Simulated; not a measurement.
# O4C4H2Li2, r2SCAN: a self-consistent calculation at fixed positions

Program: an electronic-structure code (development build), plane waves with its own PAW datasets. The cell is disordered. It was generated, and needn't be a real material.

## Input

Lengths are in Å, energies in eV and positions fractional. Keys for the starting density, mixing and convergence are left out.

```yaml
crystal:
  lattice:
    - [5.607356, -0.208667, -0.170348]
    - [-0.519988, 4.84612, -0.165509]
    - [0.391042, 0.171991, 4.782136]
  atoms:
    - { symbol: O, position: [0.693519, 0.792102, 0.89763] }
    - { symbol: O, position: [0.651482, 0.193115, 0.761233] }
    - { symbol: O, position: [0.388772, 0.865873, 0.721419] }
    - { symbol: O, position: [0.925592, 0.273317, 0.016132] }
    - { symbol: C, position: [0.366915, 0.558265, 0.035088] }
    - { symbol: C, position: [0.035247, 0.968422, 0.753551] }
    - { symbol: C, position: [0.687918, 0.085892, 0.337084] }
    - { symbol: C, position: [0.698566, 0.520357, 0.232128] }
    - { symbol: H, position: [0.447149, 0.794527, 0.359801] }
    - { symbol: H, position: [0.978963, 0.422214, 0.339356] }
    - { symbol: Li, position: [0.315722, 0.378294, 0.53978] }
    - { symbol: Li, position: [0.082543, 0.873838, 0.250746] }
kpoints:
  mp_grid: { grid: [3, 4, 4], shift: [0.0, 0.0, 0.5] }
magnetization:
  spin_polarized: false
scf:
  occupations: { method: fermi_dirac, width: 0.0667 }
  lower_state_search: "off"
hamiltonian:
  pseudopotentials: { kind: paw }
  xc: r2scan
basis:
  ecutwfc: 500
```

## Result

- Free energy: -3687.4909 eV per cell, -307.2909 eV per atom (its zero depends on the PAW datasets)
- Energy extrapolated to zero smearing: -3687.4529 eV per cell
- Valence electrons: 48
- k-points at the start of the run: 24
- Spin: not polarised

Electrons near each atom are the smooth valence density's integral over a sphere (radii in Å: O 0.95, C 1.06, H 0.66, Li 1.40). The spheres may overlap, only waves up to 11 Å⁻¹ are summed, and the values aren't ionic charges.

| Atom | Electrons |
|---|---|
| O 1 | 5.28 |
| O 2 | 5.25 |
| O 3 | 5.32 |
| O 4 | 5.31 |
| C 5 | 3.02 |
| C 6 | 2.98 |
| C 7 | 2.97 |
| C 8 | 3.05 |
| H 9 | 0.48 |
| H 10 | 0.49 |
| Li 11 | 2.47 |
| Li 12 | 2.52 |

Long-wave Fourier components of the smooth valence density, as its integral over the cell times exp(-iG·r), in electrons:

| h k l | d, Å | Re | Im |
|---|---|---|---|
| 1 0 0 | 5.550 | -4.53 | 8.08 |
| 0 1 0 | 4.827 | 5.11 | -0.11 |
| 0 0 1 | 4.795 | 7.65 | 6.92 |
| 1 -1 0 | 3.929 | -4.63 | 6.58 |
| 1 0 1 | 3.720 | 3.67 | 0.18 |
| 1 0 -1 | 3.543 | 2.36 | 10.8 |
| 1 1 0 | 3.410 | 5.41 | -3.20 |
| 0 1 1 | 3.402 | -3.40 | 8.13 |
| 0 1 -1 | 3.402 | -0.90 | -6.97 |
| 1 -1 1 | 3.092 | 0.04 | 2.38 |
| 1 -1 -1 | 2.989 | 2.77 | 8.37 |
| 1 1 1 | 2.820 | 0.38 | -5.40 |
| 2 0 0 | 2.775 | -1.94 | -0.26 |
| 1 1 -1 | 2.740 | 0.41 | -3.37 |

This state isn't known to be the ground state.
